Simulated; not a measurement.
# PrO2, r2SCAN +U with spin-orbit coupling: a self-consistent calculation at fixed positions

Program: an electronic-structure code (development build), plane waves with its own PAW datasets. The cell is a known structure type with other elements put in, at an estimated volume. It was generated, and needn't be a real material.

## Input

Lengths are in Å, energies in eV and positions fractional. Keys for the starting density, mixing and convergence are left out.

```yaml
crystal:
  lattice:
    - [0.0, 2.66707409, 2.66707409]
    - [2.66707409, 0.0, 2.66707409]
    - [2.66707409, 2.66707409, 0.0]
  atoms:
    - { symbol: Pr, position: [0.0, 0.0, 0.0] }
    - { symbol: O, position: [0.25, 0.25, 0.25] }
    - { symbol: O, position: [0.75, 0.75, 0.75] }
kpoints:
  mp_grid: { grid: [6, 6, 6], shift: [0.0, 0.0, 0.0] }
magnetization:
  noncollinear: true
  spin_orbit: true
scf:
  occupations: { method: fermi_dirac, width: 0.0328 }
hamiltonian:
  pseudopotentials: { kind: paw_fr }
  xc: r2scan
  hubbard:
    projectors: all-electron-ortho-atomic
    sites: [{ species: Pr, l: f, u_eff: 5.44 }]
basis:
  ecutwfc: 500
```

## Result

- Free energy: -8071.9775 eV per cell, -2690.6592 eV per atom (its zero depends on the PAW datasets)
- Energy extrapolated to zero smearing: -8071.9742 eV per cell
- Valence electrons: 25
- k-points at the start of the run: 112 (the crystal's symmetry wasn't imposed)
- Spin: spinor wavefunctions, with every site's spin moment under 0.01 μB

Electrons near each atom are the smooth valence density's integral over a sphere (radii in Å: Pr 1.40, O 0.95). The spheres may overlap, only waves up to 11 Å⁻¹ are summed, and the values aren't ionic charges.

| Atom | Electrons |
|---|---|
| Pr 1 | 10.52 |
| O 2 | 5.76 |
| O 3 | 5.76 |

Eigenvalues of the Hubbard occupation matrices (spin and orbital together):

- Pr 1 4f: 0.02 0.02 0.02 0.02 0.02 0.02 0.03 0.03 0.03 0.03 0.09 0.09 0.71 0.71

Long-wave Fourier components of the smooth valence density, as its integral over the cell times exp(-iG·r), in electrons:

| h k l | d, Å | Re | Im |
|---|---|---|---|
| 0 0 1 | 3.080 | 5.74 | 0.00 |
| 0 1 0 | 3.080 | 5.72 | 0.00 |
| 1 0 0 | 3.080 | 5.72 | 0.00 |
| 1 1 1 | 3.080 | 5.72 | 0.00 |
| 0 1 1 | 2.667 | -3.84 | 0.00 |
| 1 0 1 | 2.667 | -3.84 | 0.00 |
| 1 1 0 | 2.667 | -3.84 | 0.00 |
| 1 2 1 | 1.886 | 7.43 | 0.00 |
| 2 1 1 | 1.886 | 7.43 | 0.00 |
| 0 1 -1 | 1.886 | 7.47 | 0.00 |
| 1 0 -1 | 1.886 | 7.47 | 0.00 |
| 1 1 2 | 1.886 | 7.47 | 0.00 |
| 1 -1 0 | 1.886 | 7.43 | 0.00 |
| 0 1 2 | 1.608 | 0.83 | 0.00 |

This state isn't known to be the ground state. An open f shell has many self-consistent states, and a run often ends in a higher one.
